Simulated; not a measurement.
# S2Ni2, B3LYP: a self-consistent calculation at fixed positions

Program: an electronic-structure code (development build), plane waves with its own PAW datasets. The cell is a crystal's, with a point defect. It was generated, and needn't be a real material.

## Input

Lengths are in Å, energies in eV and positions fractional. Keys for the starting density, mixing and convergence are left out.

```yaml
crystal:
  lattice:
    - [3.310006, 0.095513, -3.336982]
    - [0.037173, 3.218137, -0.05834]
    - [3.303575, -0.021168, 3.330551]
  atoms:
    - { symbol: S, position: [0.949224, 0.937799, 0.969222] }
    - { symbol: Ni, position: [0.500295, 0.983338, 0.477703] }
    - { symbol: Ni, position: [0.046979, 0.493775, 0.437887] }
    - { symbol: S, position: [0.506601, 0.724618, 0.014097] }
kpoints:
  mp_grid: { grid: [2, 3, 2], shift: [0, 0, 0] }
magnetization:
  spin_polarized: false
scf:
  occupations: { method: methfessel_paxton, width: 0.1544 }
hamiltonian:
  pseudopotentials: { kind: paw }
  xc: b3lyp
basis:
  ecutwfc: 420
```

## Result

The hybrid ran on the mesh above. Its free energy and density were then corrected to a 4×6×4 mesh, by adding the change that a BLYP run showed between the two meshes.

- Free energy: -13501.6410 eV per cell, -3375.4102 eV per atom (its zero depends on the PAW datasets)
- Valence electrons: 48
- k-points at the start of the run: 8
- Spin: not polarised

Electrons near each atom are the smooth valence density's integral over a sphere (radii in Å: S 1.32, Ni 1.38). The spheres may overlap, only waves up to 11 Å⁻¹ are summed, and the values aren't ionic charges.

| Atom | Electrons |
|---|---|
| S 1 | 5.15 |
| Ni 2 | 17.27 |
| Ni 3 | 17.10 |
| S 4 | 5.25 |

Long-wave Fourier components of the smooth valence density, as its integral over the cell times exp(-iG·r), in electrons:

| h k l | d, Å | Re | Im |
|---|---|---|---|
| 1 0 0 | 4.697 | -0.93 | -3.14 |
| 0 0 1 | 4.691 | -22.0 | -7.85 |
| 1 0 -1 | 3.332 | 3.07 | 7.28 |
| 1 0 1 | 3.306 | -0.42 | 2.58 |
| 0 1 0 | 3.216 | 2.04 | 4.81 |
| 1 1 0 | 2.706 | -23.5 | 1.20 |
| 0 1 -1 | 2.664 | 0.73 | -1.70 |
| 0 1 1 | 2.642 | 0.67 | 5.12 |
| 1 -1 0 | 2.604 | -22.3 | 7.20 |
| 1 1 -1 | 2.356 | 23.0 | -8.40 |
| 2 0 0 | 2.349 | 24.6 | -5.85 |
| 0 0 2 | 2.345 | 22.7 | 12.1 |
| 1 1 1 | 2.332 | 24.2 | 4.20 |
| 1 -1 1 | 2.280 | 25.0 | 2.44 |

This state isn't known to be the ground state.
